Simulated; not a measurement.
# Re8Si8, a composed functional: a self-consistent calculation at fixed positions

Program: an electronic-structure code (development build), plane waves with its own PAW datasets. The cell is a slab in vacuum. It was generated, and needn't be a real material.

## Input

Lengths are in Å, energies in eV and positions fractional. Keys for the starting density, mixing and convergence are left out.

```yaml
crystal:
  lattice:
    - [4.710191, 0.0, 0.0]
    - [-0.012907, -4.721631, 0.0]
    - [0.0, 0.0, 24.97230093]
  atoms:
    - { symbol: Re, position: [0.151981, 0.135038, 0.34037713] }
    - { symbol: Re, position: [0.139761, 0.140994, 0.52396601] }
    - { symbol: Re, position: [0.621686, 0.847014, 0.37931338] }
    - { symbol: Re, position: [0.653753, 0.856692, 0.57027001] }
    - { symbol: Re, position: [0.845703, 0.348738, 0.4308464] }
    - { symbol: Re, position: [0.868775, 0.353375, 0.6237321] }
    - { symbol: Re, position: [0.367833, 0.645206, 0.47254768] }
    - { symbol: Re, position: [0.351119, 0.635127, 0.65962288] }
    - { symbol: Si, position: [0.867189, 0.858416, 0.46933555] }
    - { symbol: Si, position: [0.851661, 0.841025, 0.65549235] }
    - { symbol: Si, position: [0.351212, 0.168708, 0.43616322] }
    - { symbol: Si, position: [0.351527, 0.157501, 0.62804989] }
    - { symbol: Si, position: [0.153713, 0.65409, 0.37586023] }
    - { symbol: Si, position: [0.169364, 0.647938, 0.56137908] }
    - { symbol: Si, position: [0.69521, 0.335904, 0.34244329] }
    - { symbol: Si, position: [0.67042, 0.342873, 0.53448944] }
kpoints:
  mp_grid: { grid: [4, 4, 1], shift: [0.5, 0.5, 0.0] }
magnetization:
  spin_polarized: false
scf:
  occupations: { method: cold, width: 0.0319 }
  lower_state_search: "off"
hamiltonian:
  pseudopotentials: { kind: paw }
  xc: { exchange: rpbe, correlation: pbe }
efield:
  axis: 3
  dipole_correction: true
basis:
  ecutwfc: 420
```

## Result

- Free energy: -92154.9445 eV per cell, -5759.6840 eV per atom (its zero depends on the PAW datasets)
- Energy extrapolated to zero smearing: -92154.9438 eV per cell
- Valence electrons: 152
- k-points at the start of the run: 8
- Spin: not polarised

Electrons near each atom are the smooth valence density's integral over a sphere (radii in Å: Re 1.40, Si 1.40). The spheres may overlap, only waves up to 11 Å⁻¹ are summed, and the values aren't ionic charges.

| Atom | Electrons |
|---|---|
| Re 1 | 13.76 |
| Re 2 | 14.16 |
| Re 3 | 13.95 |
| Re 4 | 14.12 |
| Re 5 | 14.16 |
| Re 6 | 13.97 |
| Re 7 | 14.10 |
| Re 8 | 13.76 |
| Si 9 | 4.18 |
| Si 10 | 3.91 |
| Si 11 | 4.27 |
| Si 12 | 3.91 |
| Si 13 | 3.97 |
| Si 14 | 4.12 |
| Si 15 | 3.92 |
| Si 16 | 4.12 |

Long-wave Fourier components of the smooth valence density, as the integral over the cell of the density times exp(-iG·r), in electrons:

| h k l | d, Å | Re | Im |
|---|---|---|---|
| 0 0 1 | 24.972 | -118 | 0.05 |
| 0 0 2 | 12.486 | 43.8 | 0.34 |
| 0 0 3 | 8.324 | 17.8 | -1.17 |
| 0 0 4 | 6.243 | -32.6 | 1.94 |
| 0 0 5 | 4.995 | 10.4 | -2.03 |
| 0 1 0 | 4.722 | 0.29 | -0.30 |
| 1 0 0 | 4.710 | -0.34 | -0.29 |
| 0 1 1 | 4.639 | -8.17 | -11.3 |
| 0 1 -1 | 4.639 | 7.28 | 11.6 |
| 1 0 1 | 4.629 | -0.15 | -4.35 |
| 1 0 -1 | 4.629 | 0.91 | 1.36 |
| 0 1 2 | 4.416 | 7.12 | 9.95 |
| 0 1 -2 | 4.416 | -5.64 | -9.80 |
| 1 0 2 | 4.407 | 0.48 | 4.22 |

This state isn't known to be the ground state.
